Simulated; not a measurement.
# Ce2Be4, PBEsol with spin-orbit coupling: a self-consistent calculation at fixed positions

Program: an electronic-structure code (development build), plane waves with its own PAW datasets. The cell is a known structure type with other elements put in, at an estimated volume. It was generated, and needn't be a real material.

## Input

Lengths are in Å, energies in eV and positions fractional. Keys for the starting density, mixing and convergence are left out.

```yaml
crystal:
  lattice:
    - [0.0, 3.79734131, 3.79734131]
    - [3.79734131, 0.0, 3.79734131]
    - [3.79734131, 3.79734131, 0.0]
  atoms:
    - { symbol: Ce, position: [0.0, 0.0, 0.0], spin: 1, spin_axis: [0.70711, 0.70711, 0.0] }
    - { symbol: Ce, position: [0.25, 0.25, 0.25], spin: 1, spin_axis: [0.70711, 0.70711, 0.0] }
    - { symbol: Be, position: [0.625, 0.625, 0.625] }
    - { symbol: Be, position: [0.125, 0.625, 0.625] }
    - { symbol: Be, position: [0.625, 0.625, 0.125] }
    - { symbol: Be, position: [0.625, 0.125, 0.625] }
kpoints:
  mp_grid: { grid: [4, 4, 4], shift: [0.0, 0.0, 0.0] }
magnetization:
  noncollinear: true
  spin_orbit: true
scf:
  occupations: { method: fermi_dirac }
hamiltonian:
  pseudopotentials: { kind: paw_fr }
  xc: pbesol
basis:
  ecutwfc: 420
```

## Result

- Free energy: -13341.0237 eV per cell, -2223.5039 eV per atom (its zero depends on the PAW datasets)
- Energy extrapolated to zero smearing: -13340.8373 eV per cell
- Valence electrons: 32
- k-points at the start of the run: 18
- Spin: spinor wavefunctions
- Total spin moment of the cell: about (0.0, 0.0, 0.0) μB

Electrons near each atom are the smooth valence density's integral over a sphere (radii in Å: Ce 1.40, Be 1.31). The spheres may overlap, only waves up to 11 Å⁻¹ are summed, and the values aren't ionic charges. The spin moments are the program's own, under a smooth weight round each atom that overlaps its neighbours', so an atom can show some of a neighbour's spin and they needn't add up to the total.

| Atom | Electrons | Spin moment (x, y, z), μB |
|---|---|---|
| Ce 1 | 9.40 | -0.01, -0.01, 0.00 |
| Ce 2 | 9.40 | -0.01, -0.01, 0.00 |
| Be 3 | 1.55 | 0.00, 0.00, 0.00 |
| Be 4 | 1.55 | 0.00, 0.00, 0.00 |
| Be 5 | 1.55 | 0.00, 0.00, 0.00 |
| Be 6 | 1.55 | 0.00, 0.00, 0.00 |

Long-wave Fourier components of the smooth valence density, as its integral over the cell times exp(-iG·r), in electrons:

| h k l | d, Å | Re | Im |
|---|---|---|---|
| 0 0 1 | 4.385 | 5.78 | -5.78 |
| 0 1 0 | 4.385 | 5.78 | -5.78 |
| 1 0 0 | 4.385 | 5.78 | -5.78 |
| 1 1 1 | 4.385 | 5.78 | 5.78 |
| 0 1 -1 | 2.685 | 7.23 | 0.00 |
| 1 0 -1 | 2.685 | 7.23 | 0.00 |
| 1 1 2 | 2.685 | 7.23 | 0.00 |
| 1 2 1 | 2.685 | 7.23 | 0.00 |
| 1 -1 0 | 2.685 | 7.23 | 0.00 |
| 2 1 1 | 2.685 | 7.23 | 0.00 |
| 0 1 2 | 2.290 | 2.69 | 2.69 |
| 0 2 1 | 2.290 | 2.69 | 2.69 |
| 1 0 2 | 2.290 | 2.69 | 2.69 |
| 1 1 -1 | 2.290 | 2.69 | -2.69 |

This state isn't known to be the ground state. An open f shell has many self-consistent states, and a run often ends in a higher one.
